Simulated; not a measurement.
# Hg3Y, HSE06: a self-consistent calculation at fixed positions

Program: an electronic-structure code (development build), plane waves with its own PAW datasets. The cell is a known structure type with other elements put in, at an estimated volume. It was generated, and needn't be a real material.

## Input

Lengths are in Å, energies in eV and positions fractional. Keys for the starting density, mixing and convergence are left out.

```yaml
crystal:
  lattice:
    - [4.506037, 0.0, 0.0]
    - [0.0, 4.506037, 0.0]
    - [0.0, 0.0, 4.506037]
  atoms:
    - { symbol: Hg, position: [0.0, 0.5, 0.5] }
    - { symbol: Hg, position: [0.5, 0.0, 0.5] }
    - { symbol: Hg, position: [0.5, 0.5, 0.0] }
    - { symbol: "Y", position: [0.0, 0.0, 0.0] }
kpoints:
  mp_grid: { grid: [2, 2, 2], shift: [0, 0, 0] }
magnetization:
  spin_polarized: false
scf:
  occupations: { method: fermi_dirac }
hamiltonian:
  pseudopotentials: { kind: paw }
  xc: hse06
basis:
  ecutwfc: 420
```

## Result

The hybrid ran on the mesh above. Its free energy and density were then corrected to a 4×4×4 mesh, by adding the change that a PBE run showed between the two meshes.

- Free energy: -45302.8196 eV per cell, -11325.7049 eV per atom (its zero depends on the PAW datasets)
- Valence electrons: 71
- k-points at the start of the run: 4
- Spin: not polarised

Electrons near each atom are the smooth valence density's integral over a sphere (radii in Å: Hg 1.40, Y 1.40). The spheres may overlap, only waves up to 11 Å⁻¹ are summed, and the values aren't ionic charges.

| Atom | Electrons |
|---|---|
| Hg 1 | 18.61 |
| Hg 2 | 18.61 |
| Hg 3 | 18.61 |
| Y 4 | 8.79 |

Long-wave Fourier components of the smooth valence density, as the integral over the cell of the density times exp(-iG·r), in electrons:

| h k l | d, Å | Re | Im |
|---|---|---|---|
| 0 0 1 | 4.506 | -8.55 | 0.00 |
| 0 1 0 | 4.506 | -8.55 | 0.00 |
| 1 0 0 | 4.506 | -8.55 | 0.00 |
| 0 1 1 | 3.186 | -7.60 | 0.00 |
| 0 1 -1 | 3.186 | -7.60 | 0.00 |
| 1 0 1 | 3.186 | -7.60 | 0.00 |
| 1 0 -1 | 3.186 | -7.60 | 0.00 |
| 1 1 0 | 3.186 | -7.60 | 0.00 |
| 1 -1 0 | 3.186 | -7.60 | 0.00 |
| 1 1 1 | 2.602 | 37.1 | 0.00 |
| 1 1 -1 | 2.602 | 37.1 | 0.00 |
| 1 -1 1 | 2.602 | 37.1 | 0.00 |
| 1 -1 -1 | 2.602 | 37.1 | 0.00 |
| 0 0 2 | 2.253 | 31.0 | 0.00 |

This state isn't known to be the ground state.
